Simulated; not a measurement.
# HgS4Ag, a composed functional: a self-consistent calculation at fixed positions

Program: an electronic-structure code (development build), plane waves with its own PAW datasets. The cell is a known structure type with other elements put in, at an estimated volume. It was generated, and needn't be a real material.

## Input

Lengths are in Å, energies in eV and positions fractional. Keys for the starting density, mixing and convergence are left out.

```yaml
crystal:
  lattice:
    - [0.0, 0.0, 4.261039]
    - [5.648583, -5.648583, 2.130519]
    - [5.648583, 5.648583, -2.130519]
  atoms:
    - { symbol: Hg, position: [0.0, 0.0, 0.0] }
    - { symbol: S, position: [0.424, 0.014, 0.282] }
    - { symbol: S, position: [0.562, 0.282, 0.986] }
    - { symbol: S, position: [0.156, 0.986, 0.718] }
    - { symbol: S, position: [0.858, 0.718, 0.014] }
    - { symbol: Ag, position: [0.75, 0.5, 0.5] }
kpoints:
  mp_grid: { grid: [5, 3, 3], shift: [0.0, 0.0, 0.0] }
magnetization:
  spin_polarized: false
scf:
  occupations: { method: fermi_dirac }
  lower_state_search: "off"
hamiltonian:
  pseudopotentials: { kind: paw }
  xc: { exchange: pbe, correlation: lyp }
basis:
  ecutwfc: 420
```

## Result

- Free energy: -24990.9439 eV per cell, -4165.1573 eV per atom (its zero depends on the PAW datasets)
- Energy extrapolated to zero smearing: -24990.6723 eV per cell
- Valence electrons: 63
- k-points at the start of the run: 23
- Spin: not polarised

Electrons near each atom are the smooth valence density's integral over a sphere (radii in Å: Hg 1.40, S 1.32, Ag 1.40). The spheres may overlap, only waves up to 11 Å⁻¹ are summed, and the values aren't ionic charges.

| Atom | Electrons |
|---|---|
| Hg 1 | 18.52 |
| S 2 | 4.85 |
| S 3 | 4.85 |
| S 4 | 4.85 |
| S 5 | 4.85 |
| Ag 6 | 17.63 |

Long-wave Fourier components of the smooth valence density, as its integral over the cell times exp(-iG·r), in electrons:

| h k l | d, Å | Re | Im |
|---|---|---|---|
| 0 0 1 | 7.988 | 9.36 | 0.00 |
| 0 1 0 | 7.988 | 9.36 | 0.00 |
| 0 1 1 | 5.649 | 29.8 | 0.00 |
| 0 1 -1 | 5.649 | 29.8 | 0.00 |
| 0 0 2 | 3.994 | 30.1 | 0.00 |
| 0 2 0 | 3.994 | 30.1 | 0.00 |
| 1 1 -1 | 3.987 | 12.7 | 14.3 |
| 1 0 0 | 3.987 | 12.7 | 14.3 |
| 1 0 -1 | 3.987 | 12.7 | -14.3 |
| 1 1 0 | 3.987 | 12.7 | -14.3 |
| 0 1 2 | 3.572 | -5.88 | 0.00 |
| 0 1 -2 | 3.572 | -8.53 | 0.00 |
| 0 2 -1 | 3.572 | -5.88 | 0.00 |
| 0 2 1 | 3.572 | -8.53 | 0.00 |

This state isn't known to be the ground state.
